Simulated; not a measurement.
# PbCu6F8, RPBE: a self-consistent calculation at fixed positions

Program: an electronic-structure code (development build), plane waves with its own PAW datasets. The cell is a slab in vacuum. It was generated, and needn't be a real material.

## Input

Lengths are in Å, energies in eV and positions fractional. Keys for the starting density, mixing and convergence are left out.

```yaml
crystal:
  lattice:
    - [6.891514, 0.0, 0.0]
    - [3.2401, -5.89613, 0.0]
    - [0.0, 0.0, 20.88490334]
  atoms:
    - { symbol: Pb, position: [0.092217, 0.109623, 0.44442467] }
    - { symbol: Cu, position: [0.594608, 0.100096, 0.44985338] }
    - { symbol: Cu, position: [0.587836, 0.607473, 0.45102317] }
    - { symbol: Cu, position: [0.246929, 0.771796, 0.57478126] }
    - { symbol: Cu, position: [0.24682, 0.2643, 0.57440984] }
    - { symbol: Cu, position: [0.748518, 0.28258, 0.57569207] }
    - { symbol: Cu, position: [0.093674, 0.597175, 0.44450966] }
    - { symbol: F, position: [0.287412, 0.294008, 0.4819023] }
    - { symbol: F, position: [0.479222, 0.909865, 0.40828013] }
    - { symbol: F, position: [0.298708, 0.704711, 0.48590088] }
    - { symbol: F, position: [0.088394, 0.089439, 0.55837267] }
    - { symbol: F, position: [0.718146, 0.305496, 0.48413214] }
    - { symbol: F, position: [0.899792, 0.901605, 0.40699255] }
    - { symbol: F, position: [0.422812, 0.425792, 0.59300745] }
    - { symbol: F, position: [0.913984, 0.479023, 0.40813825] }
kpoints:
  mp_grid: { grid: [3, 3, 1], shift: [0.0, 0.5, 0.0] }
magnetization:
  spin_polarized: false
scf:
  occupations: { method: fermi_dirac, width: 0.0388 }
  lower_state_search: "off"
hamiltonian:
  pseudopotentials: { kind: paw }
  xc: rpbe
efield:
  axis: 3
  dipole_correction: true
basis:
  ecutwfc: 420
```

## Result

- Free energy: -58179.5013 eV per cell, -3878.6334 eV per atom (its zero depends on the PAW datasets)
- Energy extrapolated to zero smearing: -58179.4861 eV per cell
- Valence electrons: 184
- k-points at the start of the run: 5
- Spin: not polarised

Electrons near each atom are the smooth valence density's integral over a sphere (radii in Å: Pb 1.40, Cu 1.40, F 0.96). The spheres may overlap, only waves up to 11 Å⁻¹ are summed, and the values aren't ionic charges.

| Atom | Electrons |
|---|---|
| Pb 1 | 11.87 |
| Cu 2 | 18.51 |
| Cu 3 | 18.72 |
| Cu 4 | 18.64 |
| Cu 5 | 18.48 |
| Cu 6 | 18.48 |
| Cu 7 | 18.71 |
| F 8 | 6.78 |
| F 9 | 6.70 |
| F 10 | 6.78 |
| F 11 | 6.74 |
| F 12 | 6.78 |
| F 13 | 6.70 |
| F 14 | 6.70 |
| F 15 | 6.72 |

Long-wave Fourier components of the smooth valence density, as its integral over the cell times exp(-iG·r), in electrons:

| h k l | d, Å | Re | Im |
|---|---|---|---|
| 0 0 1 | 20.885 | -168 | -4.27 |
| 0 0 2 | 10.443 | 123 | 9.13 |
| 0 0 3 | 6.962 | -62.2 | -15.0 |
| 1 0 0 | 6.040 | -5.36 | -20.8 |
| 0 1 0 | 5.896 | -9.56 | -19.8 |
| 1 1 0 | 5.859 | 19.9 | 0.68 |
| 1 0 1 | 5.802 | 19.7 | 16.9 |
| 1 0 -1 | 5.802 | -8.43 | 21.3 |
| 0 1 1 | 5.674 | 23.7 | 15.5 |
| 0 1 -1 | 5.674 | -5.55 | 21.0 |
| 1 1 1 | 5.641 | -16.3 | 15.3 |
| 1 1 -1 | 5.641 | -20.7 | -16.6 |
| 1 0 2 | 5.228 | -30.6 | -11.8 |
| 1 0 -2 | 5.228 | 18.0 | -16.9 |

This state isn't known to be the ground state.
